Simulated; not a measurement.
# Pr2O2Br2, PBE: a self-consistent calculation at fixed positions

Program: an electronic-structure code (development build), plane waves with its own PAW datasets. The cell is a known structure type with other elements put in, then strained and with its atoms displaced. It was generated, and needn't be a real material.

## Input

Lengths are in Å, energies in eV and positions fractional. Keys for the starting density, mixing and convergence are left out.

```yaml
crystal:
  lattice:
    - [4.3688, 0.068775, 0.014973]
    - [0.059835, 3.775244, 0.04344]
    - [0.031653, 0.10555, 9.3394]
  atoms:
    - { symbol: Pr, position: [0.998854, 0.480019, 0.094267] }
    - { symbol: Pr, position: [0.507597, 0.988133, 0.900979] }
    - { symbol: O, position: [0.009236, 0.99685, 0.96685] }
    - { symbol: O, position: [0.504534, 0.50578, 0.027694] }
    - { symbol: Br, position: [0.995122, 0.99052, 0.350533] }
    - { symbol: Br, position: [0.504243, 0.487571, 0.650554] }
kpoints:
  mp_grid: { grid: [4, 5, 2], shift: [0.5, 0.0, 0.0] }
magnetization:
  spin_polarized: false
scf:
  occupations: { method: fermi_dirac }
  lower_state_search: "off"
hamiltonian:
  pseudopotentials: { kind: paw }
  xc: pbe
basis:
  ecutwfc: 420
```

## Result

- Free energy: -20579.7599 eV per cell, -3429.9600 eV per atom (its zero depends on the PAW datasets)
- Energy extrapolated to zero smearing: -20579.3627 eV per cell
- Valence electrons: 52
- k-points at the start of the run: 20
- Spin: not polarised

Electrons near each atom are the smooth valence density's integral over a sphere (radii in Å: Pr 1.40, O 0.95, Br 1.40). The spheres may overlap, only waves up to 11 Å⁻¹ are summed, and the values aren't ionic charges.

| Atom | Electrons |
|---|---|
| Pr 1 | 10.67 |
| Pr 2 | 10.69 |
| O 3 | 5.78 |
| O 4 | 5.78 |
| Br 5 | 6.04 |
| Br 6 | 6.05 |

Long-wave Fourier components of the smooth valence density, as its integral over the cell times exp(-iG·r), in electrons:

| h k l | d, Å | Re | Im |
|---|---|---|---|
| 0 0 1 | 9.337 | 23.0 | 0.50 |
| 0 0 2 | 4.669 | 13.1 | 0.57 |
| 1 0 0 | 4.367 | 0.00 | 0.57 |
| 1 0 1 | 3.965 | -0.01 | -13.7 |
| 1 0 -1 | 3.946 | 0.15 | 13.8 |
| 0 1 0 | 3.773 | 0.05 | -0.18 |
| 0 1 1 | 3.526 | -0.47 | 3.56 |
| 0 1 -1 | 3.471 | 0.20 | -3.52 |
| 1 0 2 | 3.199 | 0.17 | -2.14 |
| 1 0 -2 | 3.179 | 0.36 | 1.99 |
| 0 0 3 | 3.112 | 11.0 | 0.21 |
| 0 1 2 | 2.968 | -1.75 | 19.2 |
| 0 1 -2 | 2.903 | 0.95 | -18.3 |
| 1 1 0 | 2.901 | 3.49 | -0.94 |

This state isn't known to be the ground state.
